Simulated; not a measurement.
# Se2Cu2Be2O2, r2SCAN +U: a self-consistent calculation at fixed positions

Program: an electronic-structure code (development build), plane waves with its own PAW datasets. The cell is a known structure type with other elements put in, at an estimated volume. It was generated, and needn't be a real material.

## Input

Lengths are in Å, energies in eV and positions fractional. Keys for the starting density, mixing and convergence are left out.

```yaml
crystal:
  lattice:
    - [3.59720539, 0.0, 0.0]
    - [0.0, 3.59720539, 0.0]
    - [0.0, 0.0, 7.65465346]
  atoms:
    - { symbol: Se, position: [0.25, 0.25, 0.67] }
    - { symbol: Se, position: [0.75, 0.75, 0.33] }
    - { symbol: Cu, position: [0.25, 0.75, 0.5] }
    - { symbol: Cu, position: [0.75, 0.25, 0.5] }
    - { symbol: Be, position: [0.25, 0.25, 0.1508] }
    - { symbol: Be, position: [0.75, 0.75, 0.8492] }
    - { symbol: O, position: [0.25, 0.75, 0.0] }
    - { symbol: O, position: [0.75, 0.25, 0.0] }
kpoints:
  mp_grid: { grid: [5, 5, 3], shift: [0.0, 0.0, 0.5] }
magnetization:
  spin_polarized: true
scf:
  occupations: { method: fermi_dirac, width: 0.0159 }
hamiltonian:
  pseudopotentials: { kind: paw }
  xc: r2scan
  hubbard:
    projectors: all-electron-ortho-atomic
    sites: [{ species: Cu, l: d, u_eff: 5.17 }]
basis:
  ecutwfc: 500
```

## Result

- Free energy: -25535.6033 eV per cell, -3191.9504 eV per atom (its zero depends on the PAW datasets)
- Energy extrapolated to zero smearing: -25535.6015 eV per cell
- Valence electrons: 86
- k-points at the start of the run: 12
- Spin: collinear
- Total spin moment of the cell: about 1.1 μB

Electrons near each atom are the smooth valence density's integral over a sphere (radii in Å: Se 1.40, Cu 1.40, Be 1.31, O 0.95). The spheres may overlap, only waves up to 11 Å⁻¹ are summed, and the values aren't ionic charges. The spin moments are the program's own, from other spheres that don't overlap.

| Atom | Electrons | Spin moment, μB |
|---|---|---|
| Se 1 | 15.54 | 0.04 |
| Se 2 | 15.54 | 0.04 |
| Cu 3 | 19.60 | 0.02 |
| Cu 4 | 19.60 | 0.02 |
| Be 5 | 1.25 | -0.03 |
| Be 6 | 1.25 | -0.03 |
| O 7 | 5.45 | 0.54 |
| O 8 | 5.45 | 0.54 |

Long-wave Fourier components of the smooth valence density, as its integral over the cell times exp(-iG·r), in electrons:

| h k l | d, Å | Re | Im |
|---|---|---|---|
| 0 0 1 | 7.655 | -37.1 | 0.00 |
| 0 0 2 | 3.827 | 28.6 | 0.00 |
| 0 1 1 | 3.256 | 19.4 | 0.00 |
| 0 1 -1 | 3.256 | -19.4 | 0.00 |
| 1 0 1 | 3.256 | 19.4 | 0.00 |
| 1 0 -1 | 3.256 | -19.4 | 0.00 |
| 0 1 2 | 2.621 | -17.1 | 0.00 |
| 0 1 -2 | 2.621 | 17.1 | 0.00 |
| 1 0 2 | 2.621 | -17.1 | 0.00 |
| 1 0 -2 | 2.621 | 17.1 | 0.00 |
| 0 0 3 | 2.552 | -0.11 | 0.00 |
| 1 1 0 | 2.544 | 15.2 | 0.00 |
| 1 -1 0 | 2.544 | -15.2 | 0.00 |
| 1 1 1 | 2.414 | -9.82 | 0.00 |

This state isn't known to be the ground state.
